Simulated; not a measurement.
# Tb4Au4Ir2, r2SCAN: a self-consistent calculation at fixed positions

Program: an electronic-structure code (development build), plane waves with its own PAW datasets. The cell is a slab in vacuum. It was generated, and needn't be a real material.

## Input

Lengths are in Å, energies in eV and positions fractional. Keys for the starting density, mixing and convergence are left out.

```yaml
crystal:
  lattice:
    - [7.456498, 0.0, 0.0]
    - [-0.147733, -8.60552, 0.0]
    - [0.0, 0.0, 19.52462372]
  atoms:
    - { symbol: Tb, position: [0.823562, 0.69343, 0.43888805] }
    - { symbol: Tb, position: [0.677873, 0.285543, 0.51318389] }
    - { symbol: Tb, position: [0.15022, 0.422787, 0.48676048] }
    - { symbol: Tb, position: [0.309688, 0.005462, 0.5646523] }
    - { symbol: Au, position: [0.637622, 0.955461, 0.48761164] }
    - { symbol: Au, position: [0.85051, 0.569147, 0.56203227] }
    - { symbol: Au, position: [0.364319, 0.156821, 0.4353477] }
    - { symbol: Au, position: [0.142452, 0.757943, 0.51028776] }
    - { symbol: Ir, position: [0.984391, 0.050937, 0.46499064] }
    - { symbol: Ir, position: [0.491697, 0.640037, 0.54099244] }
kpoints:
  mp_grid: { grid: [3, 2, 1], shift: [0.5, 0.5, 0.0] }
magnetization:
  spin_polarized: false
scf:
  occupations: { method: fermi_dirac }
hamiltonian:
  pseudopotentials: { kind: paw }
  xc: r2scan
efield:
  axis: 3
  dipole_correction: true
  amplitude: -0.024
basis:
  ecutwfc: 500
```

## Result

- Free energy: -116351.7209 eV per cell, -11635.1721 eV per atom (its zero depends on the PAW datasets)
- Energy extrapolated to zero smearing: -116351.3412 eV per cell
- Valence electrons: 186
- k-points at the start of the run: 3
- Spin: not polarised

Electrons near each atom are the smooth valence density's integral over a sphere (radii in Å: Tb 1.40, Au 1.40, Ir 1.40). The spheres may overlap, only waves up to 11 Å⁻¹ are summed, and the values aren't ionic charges.

| Atom | Electrons |
|---|---|
| Tb 1 | 16.87 |
| Tb 2 | 16.72 |
| Tb 3 | 16.71 |
| Tb 4 | 16.83 |
| Au 5 | 17.91 |
| Au 6 | 17.93 |
| Au 7 | 17.84 |
| Au 8 | 17.95 |
| Ir 9 | 15.68 |
| Ir 10 | 15.64 |

Long-wave Fourier components of the smooth valence density, as its integral over the cell times exp(-iG·r), in electrons:

| h k l | d, Å | Re | Im |
|---|---|---|---|
| 0 0 1 | 19.525 | -176 | 0.46 |
| 0 0 2 | 9.762 | 150 | -0.73 |
| 0 1 0 | 8.605 | 8.73 | 13.3 |
| 0 1 1 | 7.875 | -14.9 | -19.8 |
| 0 1 -1 | 7.875 | -1.29 | -5.08 |
| 1 0 0 | 7.455 | 2.22 | 2.25 |
| 1 0 1 | 6.965 | -1.26 | -6.31 |
| 1 0 -1 | 6.965 | -3.64 | 1.55 |
| 0 0 3 | 6.508 | -114 | 0.71 |
| 0 1 2 | 6.455 | 18.7 | 23.6 |
| 0 1 -2 | 6.455 | -5.92 | -3.47 |
| 1 0 2 | 5.925 | 0.84 | 10.3 |
| 1 0 -2 | 5.925 | 5.28 | -4.89 |
| 1 -1 0 | 5.683 | -4.99 | -30.9 |

This state isn't known to be the ground state.
